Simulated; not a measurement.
# Bi2YIO4Ba2F2Zn2Sb2, a composed functional: a self-consistent calculation at fixed positions

Program: an electronic-structure code (development build), plane waves with its own PAW datasets. The cell is a stack of two films. It was generated, and needn't be a real material.

## Input

Lengths are in Å, energies in eV and positions fractional. Keys for the starting density, mixing and convergence are left out.

```yaml
crystal:
  lattice:
    - [4.216655, 0.003412, -0.000173]
    - [-0.007913, -9.966428, 0.132168]
    - [-0.000354, -0.116169, 8.685949]
  atoms:
    - { symbol: Bi, position: [0.144073, 0.240617, 0.119159] }
    - { symbol: Bi, position: [0.129298, 0.77937, 0.104594] }
    - { symbol: "Y", position: [0.663255, 0.520938, 0.315628] }
    - { symbol: I, position: [0.606412, 0.006959, 0.324948] }
    - { symbol: O, position: [0.091696, 0.370146, 0.313484] }
    - { symbol: O, position: [0.632598, 0.366198, 0.098836] }
    - { symbol: O, position: [0.184775, 0.648661, 0.342821] }
    - { symbol: O, position: [0.655551, 0.650563, 0.114647] }
    - { symbol: Ba, position: [0.142883, 0.307895, 0.60565] }
    - { symbol: Ba, position: [0.574897, 0.618024, 0.86335] }
    - { symbol: F, position: [0.55665, 0.449778, 0.581145] }
    - { symbol: F, position: [0.105454, 0.468585, 0.860796] }
    - { symbol: Zn, position: [0.591567, 0.937974, 0.582233] }
    - { symbol: Zn, position: [0.087475, 0.960038, 0.85192] }
    - { symbol: Sb, position: [0.596054, 0.109818, 0.848624] }
    - { symbol: Sb, position: [0.071069, 0.786444, 0.554268] }
kpoints:
  mp_grid: { grid: [4, 2, 2], shift: [0.0, 0.0, 0.0] }
magnetization:
  spin_polarized: false
scf:
  occupations: { method: fermi_dirac }
  lower_state_search: "off"
hamiltonian:
  pseudopotentials: { kind: paw }
  xc: { exchange: pbe, correlation: pbe }
basis:
  ecutwfc: 420
```

## Result

- Free energy: -71554.6239 eV per cell, -4472.1640 eV per atom (its zero depends on the PAW datasets)
- Energy extrapolated to zero smearing: -71554.5342 eV per cell
- Valence electrons: 170
- k-points at the start of the run: 12
- Spin: not polarised

Electrons near each atom are the smooth valence density's integral over a sphere (radii in Å: Bi 1.40, Y 1.40, I 1.40, O 0.95, Ba 1.40, F 0.96, Zn 1.40, Sb 1.40). The spheres may overlap, only waves up to 11 Å⁻¹ are summed, and the values aren't ionic charges.

| Atom | Electrons |
|---|---|
| Bi 1 | 12.60 |
| Bi 2 | 12.70 |
| Y 3 | 8.83 |
| I 4 | 15.19 |
| O 5 | 5.62 |
| O 6 | 5.50 |
| O 7 | 5.54 |
| O 8 | 5.68 |
| Ba 9 | 7.44 |
| Ba 10 | 7.50 |
| F 11 | 6.73 |
| F 12 | 6.68 |
| Zn 13 | 11.54 |
| Zn 14 | 11.28 |
| Sb 15 | 13.21 |
| Sb 16 | 13.11 |

Long-wave Fourier components of the smooth valence density, as its integral over the cell times exp(-iG·r), in electrons:

| h k l | d, Å | Re | Im |
|---|---|---|---|
| 0 1 0 | 9.964 | 7.51 | 7.50 |
| 0 0 1 | 8.684 | 2.65 | -7.07 |
| 0 1 1 | 6.635 | -1.93 | 2.98 |
| 0 1 -1 | 6.462 | -3.51 | -21.9 |
| 0 2 0 | 4.982 | 10.1 | 9.91 |
| 0 2 1 | 4.372 | -14.3 | -6.54 |
| 0 0 2 | 4.342 | -2.65 | -0.92 |
| 0 2 -1 | 4.272 | -9.65 | -29.7 |
| 1 0 0 | 4.217 | -1.51 | -2.94 |
| 0 1 2 | 4.020 | 3.44 | 19.2 |
| 0 1 -2 | 3.942 | -5.07 | 2.71 |
| 1 -1 0 | 3.885 | -8.35 | -3.36 |
| 1 1 0 | 3.881 | -3.47 | 12.9 |
| 1 0 -1 | 3.793 | 6.55 | -5.98 |

This state isn't known to be the ground state.
